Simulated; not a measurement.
# Se4TiZr, PBEsol: a self-consistent calculation at fixed positions

Program: an electronic-structure code (development build), plane waves with its own PAW datasets. The cell matches entry 1523424 of the Crystallography Open Database, at 1.035 times its volume per atom.

## Input

Lengths are in Å, energies in eV and positions fractional. Keys for the starting density, mixing and convergence are left out.

```yaml
crystal:
  lattice:
    - [6.170459, 0.0, 0.0]
    - [0.0, 3.711379, 0.0]
    - [0.0, 0.0, 6.271614]
  atoms:
    - { symbol: Se, position: [0.25, 0.0, 0.33] }
    - { symbol: Se, position: [0.75, 0.0, 0.67] }
    - { symbol: Ti, position: [0.0, 0.0, 0.0] }
    - { symbol: Se, position: [0.25, 0.5, 0.83] }
    - { symbol: Se, position: [0.75, 0.5, 0.17] }
    - { symbol: Zr, position: [0.0, 0.5, 0.5] }
kpoints:
  mp_grid: { grid: [3, 5, 3], shift: [0.0, 0.0, 0.5] }
magnetization:
  spin_polarized: false
scf:
  occupations: { method: fermi_dirac }
  lower_state_search: "off"
hamiltonian:
  pseudopotentials: { kind: paw }
  xc: pbesol
basis:
  ecutwfc: 420
```

## Result

- Free energy: -28306.5013 eV per cell, -4717.7502 eV per atom (its zero depends on the PAW datasets)
- Energy extrapolated to zero smearing: -28306.4791 eV per cell
- Valence electrons: 88
- k-points at the start of the run: 15
- Spin: not polarised

Electrons near each atom are the smooth valence density's integral over a sphere (radii in Å: Se 1.40, Ti 1.40, Zr 1.40). The spheres may overlap, only waves up to 11 Å⁻¹ are summed, and the values aren't ionic charges.

| Atom | Electrons |
|---|---|
| Se 1 | 15.11 |
| Se 2 | 15.11 |
| Ti 3 | 10.80 |
| Se 4 | 15.06 |
| Se 5 | 15.06 |
| Zr 6 | 10.15 |

Long-wave Fourier components of the smooth valence density, as its integral over the cell times exp(-iG·r), in electrons:

| h k l | d, Å | Re | Im |
|---|---|---|---|
| 0 0 1 | 6.272 | 0.53 | 0.00 |
| 1 0 0 | 6.170 | 20.1 | 0.00 |
| 1 0 1 | 4.399 | 0.85 | 0.00 |
| 1 0 -1 | 4.399 | 0.88 | 0.00 |
| 0 1 0 | 3.711 | 1.09 | 0.00 |
| 0 1 1 | 3.194 | -7.99 | 0.00 |
| 0 1 -1 | 3.194 | -7.99 | 0.00 |
| 1 1 0 | 3.180 | 1.28 | 0.00 |
| 1 -1 0 | 3.180 | 1.28 | 0.00 |
| 0 0 2 | 3.136 | -10.4 | 0.00 |
| 2 0 0 | 3.085 | -30.9 | 0.00 |
| 1 1 1 | 2.837 | -24.5 | 0.00 |
| 1 1 -1 | 2.837 | 49.0 | 0.00 |
| 1 -1 1 | 2.837 | -24.5 | 0.00 |

This state isn't known to be the ground state.
